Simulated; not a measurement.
# I6TeCs2, PBE: a self-consistent calculation at fixed positions

Program: an electronic-structure code (development build), plane waves with its own PAW datasets. The cell is a known structure type with other elements put in, at an estimated volume. It was generated, and needn't be a real material.

## Input

Lengths are in Å, energies in eV and positions fractional. Keys for the starting density, mixing and convergence are left out.

```yaml
crystal:
  lattice:
    - [0.0, 5.840054, 5.840054]
    - [5.840054, 0.0, 5.840054]
    - [5.840054, 5.840054, 0.0]
  atoms:
    - { symbol: I, position: [0.7514, 0.2486, 0.2486] }
    - { symbol: I, position: [0.2486, 0.7514, 0.2486] }
    - { symbol: I, position: [0.2486, 0.7514, 0.7514] }
    - { symbol: I, position: [0.7514, 0.2486, 0.7514] }
    - { symbol: I, position: [0.2486, 0.2486, 0.7514] }
    - { symbol: I, position: [0.7514, 0.7514, 0.2486] }
    - { symbol: Te, position: [0.0, 0.0, 0.0] }
    - { symbol: Cs, position: [0.25, 0.25, 0.25] }
    - { symbol: Cs, position: [0.75, 0.75, 0.75] }
kpoints:
  mp_grid: { grid: [3, 3, 3], shift: [0.0, 0.0, 0.0] }
magnetization:
  spin_polarized: false
scf:
  occupations: { method: fermi_dirac, width: 0.0692 }
  lower_state_search: "off"
hamiltonian:
  pseudopotentials: { kind: paw }
  xc: pbe
basis:
  ecutwfc: 420
```

## Result

- Free energy: -63406.2528 eV per cell, -7045.1392 eV per atom (its zero depends on the PAW datasets)
- Energy extrapolated to zero smearing: -63406.2528 eV per cell
- Valence electrons: 136
- k-points at the start of the run: 4
- Spin: not polarised

Electrons near each atom are the smooth valence density's integral over a sphere (radii in Å: I 1.40, Te 1.40, Cs 1.40). The spheres may overlap, only waves up to 11 Å⁻¹ are summed, and the values aren't ionic charges.

| Atom | Electrons |
|---|---|
| I 1 | 15.08 |
| I 2 | 15.08 |
| I 3 | 15.08 |
| I 4 | 15.08 |
| I 5 | 15.08 |
| I 6 | 15.08 |
| Te 7 | 13.88 |
| Cs 8 | 6.67 |
| Cs 9 | 6.67 |

Long-wave Fourier components of the smooth valence density, as its integral over the cell times exp(-iG·r), in electrons:

| h k l | d, Å | Re | Im |
|---|---|---|---|
| 0 0 1 | 6.744 | 14.8 | 0.00 |
| 0 1 0 | 6.744 | 14.8 | 0.00 |
| 1 0 0 | 6.744 | 14.8 | 0.00 |
| 1 1 1 | 6.744 | 14.8 | 0.00 |
| 0 1 1 | 5.840 | 29.6 | 0.00 |
| 1 0 1 | 5.840 | 29.6 | 0.00 |
| 1 1 0 | 5.840 | 29.6 | 0.00 |
| 0 1 -1 | 4.130 | -4.31 | 0.00 |
| 1 0 -1 | 4.130 | -4.31 | 0.00 |
| 1 1 2 | 4.130 | -4.31 | 0.00 |
| 1 2 1 | 4.130 | -4.31 | 0.00 |
| 1 -1 0 | 4.130 | -4.31 | 0.00 |
| 2 1 1 | 4.130 | -4.31 | 0.00 |
| 0 1 2 | 3.522 | 10.3 | 0.00 |

This state isn't known to be the ground state.
